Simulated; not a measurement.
# SnCs2Br6, a composed functional: a self-consistent calculation at fixed positions

Program: an electronic-structure code (development build), plane waves with its own PAW datasets. The cell is a known structure type with other elements put in, at an estimated volume. It was generated, and needn't be a real material.

## Input

Lengths are in Å, energies in eV and positions fractional. Keys for the starting density, mixing and convergence are left out.

```yaml
crystal:
  lattice:
    - [0.0, 5.435338, 5.435338]
    - [5.435338, 0.0, 5.435338]
    - [5.435338, 5.435338, 0.0]
  atoms:
    - { symbol: Sn, position: [0.0, 0.0, 0.0] }
    - { symbol: Cs, position: [0.25, 0.25, 0.25] }
    - { symbol: Cs, position: [0.75, 0.75, 0.75] }
    - { symbol: Br, position: [0.755, 0.245, 0.245] }
    - { symbol: Br, position: [0.245, 0.755, 0.245] }
    - { symbol: Br, position: [0.245, 0.755, 0.755] }
    - { symbol: Br, position: [0.755, 0.245, 0.755] }
    - { symbol: Br, position: [0.245, 0.245, 0.755] }
    - { symbol: Br, position: [0.755, 0.755, 0.245] }
kpoints:
  mp_grid: { grid: [3, 3, 3], shift: [0.0, 0.0, 0.0] }
magnetization:
  spin_polarized: false
scf:
  occupations: { method: fermi_dirac }
  lower_state_search: "off"
hamiltonian:
  pseudopotentials: { kind: paw }
  xc: { exchange: rpw86, correlation: lyp }
basis:
  ecutwfc: 420
```

## Result

- Free energy: -34429.2094 eV per cell, -3825.4677 eV per atom (its zero depends on the PAW datasets)
- Energy extrapolated to zero smearing: -34429.2078 eV per cell
- Valence electrons: 74
- k-points at the start of the run: 4
- Spin: not polarised

Electrons near each atom are the smooth valence density's integral over a sphere (radii in Å: Sn 1.40, Cs 1.40, Br 1.40). The spheres may overlap, only waves up to 11 Å⁻¹ are summed, and the values aren't ionic charges.

| Atom | Electrons |
|---|---|
| Sn 1 | 12.12 |
| Cs 2 | 6.65 |
| Cs 3 | 6.65 |
| Br 4 | 6.05 |
| Br 5 | 6.05 |
| Br 6 | 6.05 |
| Br 7 | 6.05 |
| Br 8 | 6.05 |
| Br 9 | 6.05 |

Long-wave Fourier components of the smooth valence density, as its integral over the cell times exp(-iG·r), in electrons:

| h k l | d, Å | Re | Im |
|---|---|---|---|
| 0 0 1 | 6.276 | 12.9 | 0.00 |
| 0 1 0 | 6.276 | 12.9 | 0.00 |
| 1 0 0 | 6.276 | 12.9 | 0.00 |
| 1 1 1 | 6.276 | 12.9 | 0.00 |
| 0 1 1 | 5.435 | 9.76 | 0.00 |
| 1 0 1 | 5.435 | 9.76 | 0.00 |
| 1 1 0 | 5.435 | 9.76 | 0.00 |
| 0 1 -1 | 3.843 | 10.1 | 0.00 |
| 1 0 -1 | 3.843 | 10.1 | 0.00 |
| 1 1 2 | 3.843 | 10.1 | 0.00 |
| 1 2 1 | 3.843 | 10.1 | 0.00 |
| 1 -1 0 | 3.843 | 10.1 | 0.00 |
| 2 1 1 | 3.843 | 10.1 | 0.00 |
| 0 1 2 | 3.278 | 8.42 | 0.00 |

This state isn't known to be the ground state.
